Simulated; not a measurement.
# NdHf2Ga4Br, a composed functional: a self-consistent calculation at fixed positions

Program: an electronic-structure code (development build), plane waves with its own PAW datasets. The cell is a known structure type with other elements put in, at an estimated volume. It was generated, and needn't be a real material.

## Input

Lengths are in Å, energies in eV and positions fractional. Keys for the starting density, mixing and convergence are left out.

```yaml
crystal:
  lattice:
    - [4.053284, 0.0, 0.0]
    - [0.0, 4.053284, 0.0]
    - [0.0, 0.0, 9.514252]
  atoms:
    - { symbol: Nd, position: [0.0, 0.0, 0.0] }
    - { symbol: Hf, position: [0.5, 0.5, 0.7242] }
    - { symbol: Hf, position: [0.5, 0.5, 0.2758] }
    - { symbol: Ga, position: [0.5, 0.0, 0.839] }
    - { symbol: Ga, position: [0.0, 0.5, 0.839] }
    - { symbol: Ga, position: [0.5, 0.0, 0.161] }
    - { symbol: Ga, position: [0.0, 0.5, 0.161] }
    - { symbol: Br, position: [0.0, 0.0, 0.5] }
kpoints:
  mp_grid: { grid: [5, 5, 2], shift: [0.5, 0.5, 0.5] }
magnetization:
  spin_polarized: false
scf:
  occupations: { method: fermi_dirac }
  lower_state_search: "off"
hamiltonian:
  pseudopotentials: { kind: paw }
  xc:
    exchange: { pbe: { weight: 1.0, kappa: 0.496, mu: 0.2413 } }
    correlation: pbe
basis:
  ecutwfc: 420
```

## Result

- Free energy: -56728.3407 eV per cell, -7091.0426 eV per atom (its zero depends on the PAW datasets)
- Energy extrapolated to zero smearing: -56728.1285 eV per cell
- Valence electrons: 125
- k-points at the start of the run: 6
- Spin: not polarised

Electrons near each atom are the smooth valence density's integral over a sphere (radii in Å: Nd 1.40, Hf 1.40, Ga 1.40, Br 1.40). The spheres may overlap, only waves up to 11 Å⁻¹ are summed, and the values aren't ionic charges.

| Atom | Electrons |
|---|---|
| Nd 1 | 12.33 |
| Hf 2 | 24.51 |
| Hf 3 | 24.51 |
| Ga 4 | 12.95 |
| Ga 5 | 12.95 |
| Ga 6 | 12.95 |
| Ga 7 | 12.95 |
| Br 8 | 5.99 |

Long-wave Fourier components of the smooth valence density, as its integral over the cell times exp(-iG·r), in electrons:

| h k l | d, Å | Re | Im |
|---|---|---|---|
| 0 0 1 | 9.514 | 25.0 | 0.00 |
| 0 0 2 | 4.757 | -45.7 | 0.00 |
| 0 1 0 | 4.053 | -27.5 | 0.00 |
| 1 0 0 | 4.053 | -27.5 | 0.00 |
| 0 1 1 | 3.729 | 10.5 | 0.00 |
| 0 1 -1 | 3.729 | 10.5 | 0.00 |
| 1 0 1 | 3.729 | 10.5 | 0.00 |
| 1 0 -1 | 3.729 | 10.5 | 0.00 |
| 0 0 3 | 3.171 | -16.8 | 0.00 |
| 0 1 2 | 3.085 | 43.5 | 0.00 |
| 0 1 -2 | 3.085 | 43.5 | 0.00 |
| 1 0 2 | 3.085 | 43.5 | 0.00 |
| 1 0 -2 | 3.085 | 43.5 | 0.00 |
| 1 1 0 | 2.866 | 6.89 | 0.00 |

This state isn't known to be the ground state.
